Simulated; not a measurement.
# OsAu, a composed functional: a self-consistent calculation at fixed positions

Program: an electronic-structure code (development build), plane waves with its own PAW datasets. The cell is a known structure type with other elements put in, at an estimated volume. It was generated, and needn't be a real material.

## Input

Lengths are in Å, energies in eV and positions fractional. Keys for the starting density, mixing and convergence are left out.

```yaml
crystal:
  lattice:
    - [0.0, 2.33448834, 2.33448834]
    - [2.33448834, 0.0, 2.33448834]
    - [2.33448834, 2.33448834, 0.0]
  atoms:
    - { symbol: Os, position: [0.0, 0.0, 0.0] }
    - { symbol: Au, position: [0.5, 0.5, 0.5] }
kpoints:
  mp_grid: { grid: [7, 7, 7], shift: [0.0, 0.0, 0.0] }
magnetization:
  spin_polarized: false
scf:
  occupations: { method: fermi_dirac }
  lower_state_search: "off"
hamiltonian:
  pseudopotentials: { kind: paw }
  xc: { exchange: r2scan, correlation: pbe }
basis:
  ecutwfc: 500
```

## Result

- Free energy: -24549.8026 eV per cell, -12274.9013 eV per atom (its zero depends on the PAW datasets)
- Energy extrapolated to zero smearing: -24549.7724 eV per cell
- Valence electrons: 35
- k-points at the start of the run: 20
- Spin: not polarised

Electrons near each atom are the smooth valence density's integral over a sphere (radii in Å: Os 1.40, Au 1.40). The spheres may overlap, only waves up to 11 Å⁻¹ are summed, and the values aren't ionic charges.

| Atom | Electrons |
|---|---|
| Os 1 | 16.10 |
| Au 2 | 19.31 |

Long-wave Fourier components of the smooth valence density, as its integral over the cell times exp(-iG·r), in electrons:

| h k l | d, Å | Re | Im |
|---|---|---|---|
| 0 0 1 | 2.696 | -2.36 | 0.00 |
| 0 1 0 | 2.696 | -2.36 | 0.00 |
| 1 0 0 | 2.696 | -2.36 | 0.00 |
| 1 1 1 | 2.696 | -2.36 | 0.00 |
| 0 1 1 | 2.334 | 15.6 | 0.00 |
| 1 0 1 | 2.334 | 15.6 | 0.00 |
| 1 1 0 | 2.334 | 15.6 | 0.00 |
| 0 1 -1 | 1.651 | 8.18 | 0.00 |
| 1 0 -1 | 1.651 | 8.18 | 0.00 |
| 1 1 2 | 1.651 | 8.18 | 0.00 |
| 1 -1 0 | 1.651 | 8.18 | 0.00 |
| 1 2 1 | 1.651 | 8.18 | 0.00 |
| 2 1 1 | 1.651 | 8.18 | 0.00 |
| 0 1 2 | 1.408 | -1.02 | 0.00 |

This state isn't known to be the ground state.
